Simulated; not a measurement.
# Yb2P2, PBE: a self-consistent calculation at fixed positions

Program: an electronic-structure code (development build), plane waves with its own PAW datasets. The cell is strained, with displaced atoms. It was generated, and needn't be a real material.

## Input

Lengths are in Å, energies in eV and positions fractional. Keys for the starting density, mixing and convergence are left out.

```yaml
crystal:
  lattice:
    - [-2.878347, -0.01679, 2.858379]
    - [2.84183, -0.020196, 2.821862]
    - [-0.003405, 5.685099, -0.036986]
  atoms:
    - { symbol: Yb, position: [0.012621, 0.996831, 0.484225], spin: 3.0 }
    - { symbol: Yb, position: [0.512899, 0.464018, 0.007245], spin: -3.0 }
    - { symbol: P, position: [0.990366, 0.971885, 0.991777] }
    - { symbol: P, position: [0.49729, 0.50044, 0.550943] }
kpoints:
  mp_grid: { grid: [5, 5, 3], shift: [0.0, 0.0, 0.5] }
magnetization:
  spin_polarized: true
scf:
  occupations: { method: gaussian, width: 0.0276 }
  lower_state_search: "off"
hamiltonian:
  pseudopotentials: { kind: paw }
  xc: pbe
basis:
  ecutwfc: 420
```

## Result

- Free energy: -29105.8315 eV per cell, -7276.4579 eV per atom (its zero depends on the PAW datasets)
- Valence electrons: 58
- Spin: collinear
- Total spin moment of the cell: about -0.3 μB

Electrons near each atom are the smooth valence density's integral over a sphere (radii in Å: Yb 1.40, P 1.39). The spheres may overlap, only waves up to 11 Å⁻¹ are summed, and the values aren't ionic charges. The spin moments are the program's own, from other spheres that don't overlap.

| Atom | Electrons | Spin moment, μB |
|---|---|---|
| Yb 1 | 22.00 | -0.11 |
| Yb 2 | 22.05 | -0.10 |
| P 3 | 4.51 | -0.02 |
| P 4 | 4.53 | -0.02 |

Long-wave Fourier components of the smooth valence density, as its integral over the cell times exp(-iG·r), in electrons:

| h k l | d, Å | Re | Im |
|---|---|---|---|
| 0 0 1 | 5.685 | 0.28 | -1.60 |
| 1 0 0 | 4.056 | -0.01 | 0.17 |
| 0 1 0 | 4.005 | 0.42 | -3.34 |
| 1 0 -1 | 3.315 | -30.0 | 4.49 |
| 0 1 -1 | 3.289 | -29.6 | -2.28 |
| 1 0 1 | 3.289 | -30.1 | 1.42 |
| 0 1 1 | 3.258 | -29.8 | -5.35 |
| 1 -1 0 | 2.860 | 34.2 | -6.52 |
| 0 0 2 | 2.842 | 34.2 | 0.85 |
| 1 1 0 | 2.840 | 34.6 | 1.76 |
| 1 -1 1 | 2.556 | -0.86 | -4.83 |
| 1 1 -1 | 2.554 | -0.04 | 4.96 |
| 1 -1 -1 | 2.554 | -0.17 | -1.46 |
| 1 1 1 | 2.527 | -0.06 | 1.50 |

This state isn't known to be the ground state.
